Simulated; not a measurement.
# SrPdSn3, PBE: a self-consistent calculation at fixed positions

Program: an electronic-structure code (development build), plane waves with its own PAW datasets. The cell is strained, with displaced atoms. It was generated, and needn't be a real material.

## Input

Lengths are in Å, energies in eV and positions fractional. Keys for the starting density, mixing and convergence are left out.

```yaml
crystal:
  lattice:
    - [0.01343, 4.775883, -0.042679]
    - [4.782768, 0.01343, 0.05747]
    - [2.33073, 2.444686, -5.592925]
  atoms:
    - { symbol: Sr, position: [0.009025, 0.978263, 0.98399] }
    - { symbol: Pd, position: [0.646985, 0.647036, 0.725185] }
    - { symbol: Sn, position: [0.734911, 0.295973, 0.495857] }
    - { symbol: Sn, position: [0.205033, 0.740543, 0.538287] }
    - { symbol: Sn, position: [0.446266, 0.420588, 0.161606] }
kpoints:
  mp_grid: { grid: [4, 4, 3], shift: [0.0, 0.0, 0.5] }
magnetization:
  spin_polarized: false
scf:
  occupations: { method: fermi_dirac }
  lower_state_search: "off"
hamiltonian:
  pseudopotentials: { kind: paw }
  xc: pbe
basis:
  ecutwfc: 420
```

## Result

- Free energy: -28591.9432 eV per cell, -5718.3886 eV per atom (its zero depends on the PAW datasets)
- Energy extrapolated to zero smearing: -28591.9231 eV per cell
- Valence electrons: 70
- k-points at the start of the run: 26
- Spin: not polarised

Electrons near each atom are the smooth valence density's integral over a sphere (radii in Å: Sr 1.40, Pd 1.40, Sn 1.40). The spheres may overlap, only waves up to 11 Å⁻¹ are summed, and the values aren't ionic charges.

| Atom | Electrons |
|---|---|
| Sr 1 | 8.02 |
| Pd 2 | 17.59 |
| Sn 3 | 12.30 |
| Sn 4 | 12.34 |
| Sn 5 | 12.37 |

Long-wave Fourier components of the smooth valence density, as its integral over the cell times exp(-iG·r), in electrons:

| h k l | d, Å | Re | Im |
|---|---|---|---|
| 0 0 1 | 5.598 | -11.8 | 8.89 |
| 0 1 0 | 4.436 | -15.3 | 7.94 |
| 1 0 1 | 4.421 | -11.1 | -3.51 |
| 1 0 0 | 4.364 | -10.3 | 8.11 |
| 0 1 1 | 4.360 | -12.1 | -3.89 |
| 1 1 1 | 3.389 | 8.79 | -1.59 |
| 1 -1 0 | 3.369 | 9.55 | -7.79 |
| 0 1 -1 | 2.977 | 19.2 | -2.47 |
| 1 0 2 | 2.967 | 12.2 | 2.09 |
| 1 -1 1 | 2.925 | 21.0 | 6.57 |
| 1 0 -1 | 2.915 | 9.31 | -4.14 |
| 0 1 2 | 2.908 | 14.6 | 2.40 |
| 1 1 0 | 2.905 | 21.8 | -3.58 |
| 1 1 2 | 2.894 | 22.3 | 3.00 |

This state isn't known to be the ground state.
